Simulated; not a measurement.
# Sr6F6Cl6, PBE: a self-consistent calculation at fixed positions

Program: an electronic-structure code (development build), plane waves with its own PAW datasets. The cell is a slab in vacuum. It was generated, and needn't be a real material.

## Input

Lengths are in Å, energies in eV and positions fractional. Keys for the starting density, mixing and convergence are left out.

```yaml
crystal:
  lattice:
    - [7.124516, 0.0, 0.0]
    - [0.001778, -4.232442, 0.0]
    - [0.0, 0.0, 24.81735834]
  atoms:
    - { symbol: Sr, position: [0.191289, 0.266841, 0.37698577] }
    - { symbol: Sr, position: [0.192817, 0.257105, 0.54345516] }
    - { symbol: Sr, position: [0.190797, 0.255308, 0.70849995] }
    - { symbol: Sr, position: [0.791377, 0.77958, 0.28446038] }
    - { symbol: Sr, position: [0.780508, 0.787614, 0.4687797] }
    - { symbol: Sr, position: [0.826045, 0.76058, 0.62661071] }
    - { symbol: F, position: [0.007714, 0.256168, 0.28775278] }
    - { symbol: F, position: [0.026914, 0.220129, 0.45830684] }
    - { symbol: F, position: [0.989015, 0.234099, 0.63053959] }
    - { symbol: F, position: [0.981892, 0.72248, 0.36756678] }
    - { symbol: F, position: [0.029427, 0.770925, 0.54205639] }
    - { symbol: F, position: [0.983241, 0.750964, 0.71553962] }
    - { symbol: Cl, position: [0.643732, 0.263666, 0.37246705] }
    - { symbol: Cl, position: [0.617175, 0.23164, 0.54312109] }
    - { symbol: Cl, position: [0.660504, 0.247468, 0.71170404] }
    - { symbol: Cl, position: [0.37362, 0.756326, 0.29167] }
    - { symbol: Cl, position: [0.377672, 0.709695, 0.46317129] }
    - { symbol: Cl, position: [0.345762, 0.740885, 0.6261625] }
kpoints:
  mp_grid: { grid: [3, 4, 1], shift: [0.5, 0.0, 0.0] }
magnetization:
  spin_polarized: false
scf:
  occupations: { method: fermi_dirac }
hamiltonian:
  pseudopotentials: { kind: paw }
  xc: pbe
basis:
  ecutwfc: 420
```

## Result

- Free energy: -32630.3110 eV per cell, -1812.7951 eV per atom (its zero depends on the PAW datasets)
- Energy extrapolated to zero smearing: -32630.3110 eV per cell
- Valence electrons: 144
- k-points at the start of the run: 7
- Spin: not polarised

Electrons near each atom are the smooth valence density's integral over a sphere (radii in Å: Sr 1.40, F 0.96, Cl 1.28). The spheres may overlap, only waves up to 11 Å⁻¹ are summed, and the values aren't ionic charges.

| Atom | Electrons |
|---|---|
| Sr 1 | 7.99 |
| Sr 2 | 8.04 |
| Sr 3 | 7.94 |
| Sr 4 | 7.94 |
| Sr 5 | 7.96 |
| Sr 6 | 8.02 |
| F 7 | 6.67 |
| F 8 | 6.72 |
| F 9 | 6.74 |
| F 10 | 6.70 |
| F 11 | 6.73 |
| F 12 | 6.68 |
| Cl 13 | 6.21 |
| Cl 14 | 6.25 |
| Cl 15 | 6.19 |
| Cl 16 | 6.20 |
| Cl 17 | 6.26 |
| Cl 18 | 6.23 |

Long-wave Fourier components of the smooth valence density, as its integral over the cell times exp(-iG·r), in electrons:

| h k l | d, Å | Re | Im |
|---|---|---|---|
| 0 0 1 | 24.817 | -90.4 | 0.98 |
| 0 0 2 | 12.409 | -1.97 | -1.88 |
| 0 0 3 | 8.273 | 29.5 | 2.17 |
| 1 0 0 | 7.125 | 32.3 | -0.04 |
| 1 0 1 | 6.848 | -17.0 | 4.75 |
| 1 0 -1 | 6.848 | -21.8 | -1.06 |
| 0 0 4 | 6.204 | 5.06 | -1.64 |
| 1 0 2 | 6.178 | -3.84 | -6.35 |
| 1 0 -2 | 6.178 | -2.59 | -1.23 |
| 1 0 3 | 5.398 | 8.29 | 2.09 |
| 1 0 -3 | 5.398 | 11.9 | 1.60 |
| 0 0 5 | 4.963 | -23.2 | 0.92 |
| 1 0 4 | 4.679 | -1.98 | 2.01 |
| 1 0 -4 | 4.679 | -0.11 | 0.80 |

This state isn't known to be the ground state.
